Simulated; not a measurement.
# GaFe2Ti, PBE: a self-consistent calculation at fixed positions

Program: an electronic-structure code (development build), plane waves with its own PAW datasets. The cell is a crystal's, with a point defect. It was generated, and needn't be a real material.

## Input

Lengths are in Å, energies in eV and positions fractional. Keys for the starting density, mixing and convergence are left out.

```yaml
crystal:
  lattice:
    - [0.00019, 2.89951, 2.899291]
    - [2.899837, 0.000101, 2.89938]
    - [2.899742, 2.899503, 0.000196]
  atoms:
    - { symbol: Ga, position: [0.986302, 0.003117, 0.002395] }
    - { symbol: Fe, position: [0.485327, 0.496811, 0.517039] }
    - { symbol: Ti, position: [0.265586, 0.256142, 0.239489] }
    - { symbol: Fe, position: [0.768855, 0.745726, 0.747375] }
kpoints:
  mp_grid: { grid: [5, 5, 5], shift: [0.0, 0.0, 0.0] }
magnetization:
  spin_polarized: false
scf:
  occupations: { method: fermi_dirac, width: 0.0435 }
  lower_state_search: "off"
hamiltonian:
  pseudopotentials: { kind: paw }
  xc: pbe
basis:
  ecutwfc: 420
```

## Result

- Free energy: -15243.4606 eV per cell, -3810.8651 eV per atom (its zero depends on the PAW datasets)
- Energy extrapolated to zero smearing: -15243.4368 eV per cell
- Valence electrons: 57
- k-points at the start of the run: 63
- Spin: not polarised

Electrons near each atom are the smooth valence density's integral over a sphere (radii in Å: Ga 1.40, Fe 1.40, Ti 1.40). The spheres may overlap, only waves up to 11 Å⁻¹ are summed, and the values aren't ionic charges.

| Atom | Electrons |
|---|---|
| Ga 1 | 12.60 |
| Fe 2 | 16.01 |
| Ti 3 | 11.35 |
| Fe 4 | 16.03 |

Long-wave Fourier components of the smooth valence density, as the integral over the cell of the density times exp(-iG·r), in electrons:

| h k l | d, Å | Re | Im |
|---|---|---|---|
| 1 1 1 | 3.348 | -2.89 | -3.77 |
| 0 1 0 | 3.348 | -3.17 | 3.78 |
| 1 0 0 | 3.348 | -1.87 | 3.87 |
| 0 0 1 | 3.348 | -2.12 | 5.40 |
| 0 1 1 | 2.900 | 1.77 | -1.99 |
| 1 0 1 | 2.900 | 1.84 | 1.86 |
| 1 1 0 | 2.899 | 1.83 | 3.89 |
| 1 1 2 | 2.050 | 29.0 | -1.13 |
| 1 2 1 | 2.050 | 29.0 | -0.51 |
| 1 -1 0 | 2.050 | 29.0 | -0.17 |
| 2 1 1 | 2.050 | 28.8 | -0.68 |
| 1 0 -1 | 2.050 | 28.7 | 0.45 |
| 0 1 -1 | 2.050 | 29.0 | 0.62 |
| 1 2 2 | 1.749 | -0.93 | 3.94 |

This state isn't known to be the ground state. Spin polarisation was switched off, and a magnetic state may lie much lower.
